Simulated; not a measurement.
# S6P2Bi2, RPBE: a self-consistent calculation at fixed positions

Program: an electronic-structure code (development build), plane waves with its own PAW datasets. The cell is a known structure type with other elements put in, at an estimated volume, with no exact symmetry. It was generated, and needn't be a real material.

## Input

Lengths are in Å, energies in eV and positions fractional. Keys for the starting density, mixing and convergence are left out.

```yaml
crystal:
  lattice:
    - [0.01337816, 7.04151314, -0.12320327]
    - [4.04230431, -3.59367094, 4.80063977]
    - [4.1172242, 3.60906871, -4.85476452]
  atoms:
    - { symbol: S, position: [0.505011, 0.302595, 0.302195] }
    - { symbol: S, position: [0.49831, 0.696568, 0.698496] }
    - { symbol: P, position: [0.335691, 0.339524, 0.665243] }
    - { symbol: P, position: [0.665542, 0.654468, 0.332448] }
    - { symbol: Bi, position: [0.995172, 0.731565, 0.729435] }
    - { symbol: Bi, position: [0.001472, 0.268906, 0.254243] }
    - { symbol: S, position: [0.462392, 0.216994, 0.774171] }
    - { symbol: S, position: [0.978793, 0.220386, 0.782809] }
    - { symbol: S, position: [0.542851, 0.781947, 0.217631] }
    - { symbol: S, position: [0.013353, 0.773556, 0.220907] }
kpoints:
  mp_grid: { grid: [3, 3, 3], shift: [0.5, 0.5, 0.0] }
magnetization:
  spin_polarized: false
scf:
  occupations: { method: cold, width: 0.0106 }
  lower_state_search: "off"
hamiltonian:
  pseudopotentials: { kind: paw }
  xc: rpbe
basis:
  ecutwfc: 420
```

## Result

- Free energy: -31774.0722 eV per cell, -3177.4072 eV per atom (its zero depends on the PAW datasets)
- Energy extrapolated to zero smearing: -31774.0720 eV per cell
- Valence electrons: 76
- k-points at the start of the run: 14
- Spin: not polarised

Electrons near each atom are the smooth valence density's integral over a sphere (radii in Å: S 1.32, P 1.39, Bi 1.40). The spheres may overlap, only waves up to 11 Å⁻¹ are summed, and the values aren't ionic charges.

| Atom | Electrons |
|---|---|
| S 1 | 5.34 |
| S 2 | 5.31 |
| P 3 | 5.23 |
| P 4 | 5.29 |
| Bi 5 | 12.51 |
| Bi 6 | 12.51 |
| S 7 | 5.29 |
| S 8 | 5.38 |
| S 9 | 5.26 |
| S 10 | 5.45 |

Long-wave Fourier components of the smooth valence density, as its integral over the cell times exp(-iG·r), in electrons:

| h k l | d, Å | Re | Im |
|---|---|---|---|
| 0 0 1 | 6.237 | -5.29 | -0.10 |
| 0 1 0 | 6.158 | -6.70 | -0.03 |
| 1 -1 1 | 5.756 | 11.2 | 1.85 |
| 1 0 0 | 5.570 | 11.4 | 0.75 |
| 1 0 1 | 5.338 | 9.25 | -0.15 |
| 1 -1 0 | 5.320 | 8.43 | -0.23 |
| 0 1 -1 | 4.764 | 11.8 | -1.23 |
| 0 1 1 | 4.080 | -4.99 | -0.57 |
| 1 -1 2 | 3.617 | -1.87 | -0.03 |
| 1 -2 1 | 3.580 | -2.81 | -0.06 |
| 2 -1 1 | 3.519 | 15.6 | 1.03 |
| 1 0 -1 | 3.518 | -2.12 | 0.23 |
| 1 1 0 | 3.495 | -3.28 | 0.04 |
| 1 0 2 | 3.345 | -13.8 | -1.80 |

This state isn't known to be the ground state.
